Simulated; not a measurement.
# LiIn, a composed functional: a self-consistent calculation at fixed positions

Program: an electronic-structure code (development build), plane waves with its own PAW datasets. The cell is a known structure type with other elements put in, at an estimated volume. It was generated, and needn't be a real material.

## Input

Lengths are in Å, energies in eV and positions fractional. Keys for the starting density, mixing and convergence are left out.

```yaml
crystal:
  lattice:
    - [0.0, 2.601214, 2.601214]
    - [2.601214, 0.0, 2.601214]
    - [2.601214, 2.601214, 0.0]
  atoms:
    - { symbol: Li, position: [0.0, 0.0, 0.0] }
    - { symbol: In, position: [0.5, 0.5, 0.5] }
kpoints:
  mp_grid: { grid: [6, 6, 6], shift: [0.0, 0.0, 0.0] }
magnetization:
  spin_polarized: false
scf:
  occupations: { method: fermi_dirac }
  lower_state_search: "off"
hamiltonian:
  pseudopotentials: { kind: paw }
  xc: { exchange: pbe, correlation: lda }
basis:
  ecutwfc: 420
```

## Result

- Free energy: -5860.4423 eV per cell, -2930.2211 eV per atom (its zero depends on the PAW datasets)
- Energy extrapolated to zero smearing: -5860.4232 eV per cell
- Valence electrons: 16
- k-points at the start of the run: 16
- Spin: not polarised

Electrons near each atom are the smooth valence density's integral over a sphere (radii in Å: Li 1.40, In 1.40). The spheres may overlap, only waves up to 11 Å⁻¹ are summed, and the values aren't ionic charges.

| Atom | Electrons |
|---|---|
| Li 1 | 3.05 |
| In 2 | 11.59 |

Long-wave Fourier components of the smooth valence density, as its integral over the cell times exp(-iG·r), in electrons:

| h k l | d, Å | Re | Im |
|---|---|---|---|
| 0 1 0 | 3.004 | -5.72 | 0.00 |
| 1 0 0 | 3.004 | -5.72 | 0.00 |
| 1 1 1 | 3.004 | -5.72 | 0.00 |
| 0 0 1 | 3.004 | -5.72 | 0.00 |
| 0 1 1 | 2.601 | 8.24 | 0.00 |
| 1 0 1 | 2.601 | 8.24 | 0.00 |
| 1 1 0 | 2.601 | 8.24 | 0.00 |
| 1 2 1 | 1.839 | 5.57 | 0.00 |
| 1 -1 0 | 1.839 | 5.57 | 0.00 |
| 2 1 1 | 1.839 | 5.57 | 0.00 |
| 0 1 -1 | 1.839 | 5.57 | 0.00 |
| 1 0 -1 | 1.839 | 5.57 | 0.00 |
| 1 1 2 | 1.839 | 5.57 | 0.00 |
| 0 2 1 | 1.569 | -1.80 | 0.00 |

This state isn't known to be the ground state.
